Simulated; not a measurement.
# Cd2Tb2F12, PBE: a self-consistent calculation at fixed positions

Program: an electronic-structure code (development build), plane waves with its own PAW datasets. The cell matches entry 2100003 of the Crystallography Open Database, at 1.007 times its volume per atom.

## Input

Lengths are in Å, energies in eV and positions fractional. Keys for the starting density, mixing and convergence are left out.

```yaml
crystal:
  lattice:
    - [5.200414, 0.0, 0.0]
    - [0.0, 5.200414, 0.0]
    - [0.0, 0.0, 7.713368]
  atoms:
    - { symbol: Cd, position: [0.0, 0.0, 0.5] }
    - { symbol: Cd, position: [0.0, 0.0, 0.0] }
    - { symbol: Tb, position: [0.5, 0.5, 0.75] }
    - { symbol: Tb, position: [0.5, 0.5, 0.25] }
    - { symbol: F, position: [0.2, 0.262, 0.3224] }
    - { symbol: F, position: [0.738, 0.2, 0.8224] }
    - { symbol: F, position: [0.8, 0.738, 0.3224] }
    - { symbol: F, position: [0.262, 0.8, 0.8224] }
    - { symbol: F, position: [0.8, 0.738, 0.6776] }
    - { symbol: F, position: [0.262, 0.8, 0.1776] }
    - { symbol: F, position: [0.2, 0.262, 0.6776] }
    - { symbol: F, position: [0.738, 0.2, 0.1776] }
    - { symbol: F, position: [0.351, 0.693, 0.5] }
    - { symbol: F, position: [0.307, 0.351, 0.0] }
    - { symbol: F, position: [0.649, 0.307, 0.5] }
    - { symbol: F, position: [0.693, 0.649, 0.0] }
kpoints:
  mp_grid: { grid: [4, 4, 3], shift: [0.5, 0.5, 0.5] }
magnetization:
  spin_polarized: false
scf:
  occupations: { method: fermi_dirac }
  lower_state_search: "off"
hamiltonian:
  pseudopotentials: { kind: paw }
  xc: pbe
basis:
  ecutwfc: 420
```

## Result

- Free energy: -46096.5750 eV per cell, -2881.0359 eV per atom (its zero depends on the PAW datasets)
- Energy extrapolated to zero smearing: -46095.7415 eV per cell
- Valence electrons: 162
- k-points at the start of the run: 8
- Spin: not polarised

Electrons near each atom are the smooth valence density's integral over a sphere (radii in Å: Cd 1.40, Tb 1.40, F 0.96). The spheres may overlap, only waves up to 11 Å⁻¹ are summed, and the values aren't ionic charges.

| Atom | Electrons |
|---|---|
| Cd 1 | 18.54 |
| Cd 2 | 18.54 |
| Tb 3 | 17.15 |
| Tb 4 | 17.15 |
| F 5 | 6.71 |
| F 6 | 6.71 |
| F 7 | 6.71 |
| F 8 | 6.71 |
| F 9 | 6.71 |
| F 10 | 6.71 |
| F 11 | 6.71 |
| F 12 | 6.71 |
| F 13 | 6.69 |
| F 14 | 6.69 |
| F 15 | 6.69 |
| F 16 | 6.69 |

Long-wave Fourier components of the smooth valence density, as the integral over the cell of the density times exp(-iG·r), in electrons:

| h k l | d, Å | Re | Im |
|---|---|---|---|
| 0 1 0 | 5.200 | -3.00 | 0.00 |
| 1 0 0 | 5.200 | -3.00 | 0.00 |
| 0 1 1 | 4.312 | 1.20 | 0.00 |
| 0 1 -1 | 4.312 | 1.20 | 0.00 |
| 1 0 1 | 4.312 | -1.20 | 0.00 |
| 1 0 -1 | 4.312 | -1.20 | 0.00 |
| 0 0 2 | 3.857 | -1.77 | 0.00 |
| 1 1 0 | 3.677 | 59.9 | 0.00 |
| 1 -1 0 | 3.677 | 59.9 | 0.00 |
| 1 1 1 | 3.319 | 1.81 | 0.00 |
| 1 1 -1 | 3.319 | 1.81 | 0.00 |
| 1 -1 1 | 3.319 | -1.81 | 0.00 |
| 1 -1 -1 | 3.319 | -1.81 | 0.00 |
| 0 1 2 | 3.098 | 37.2 | 0.00 |

This state isn't known to be the ground state. Spin polarisation was switched off, and a magnetic state may lie much lower.
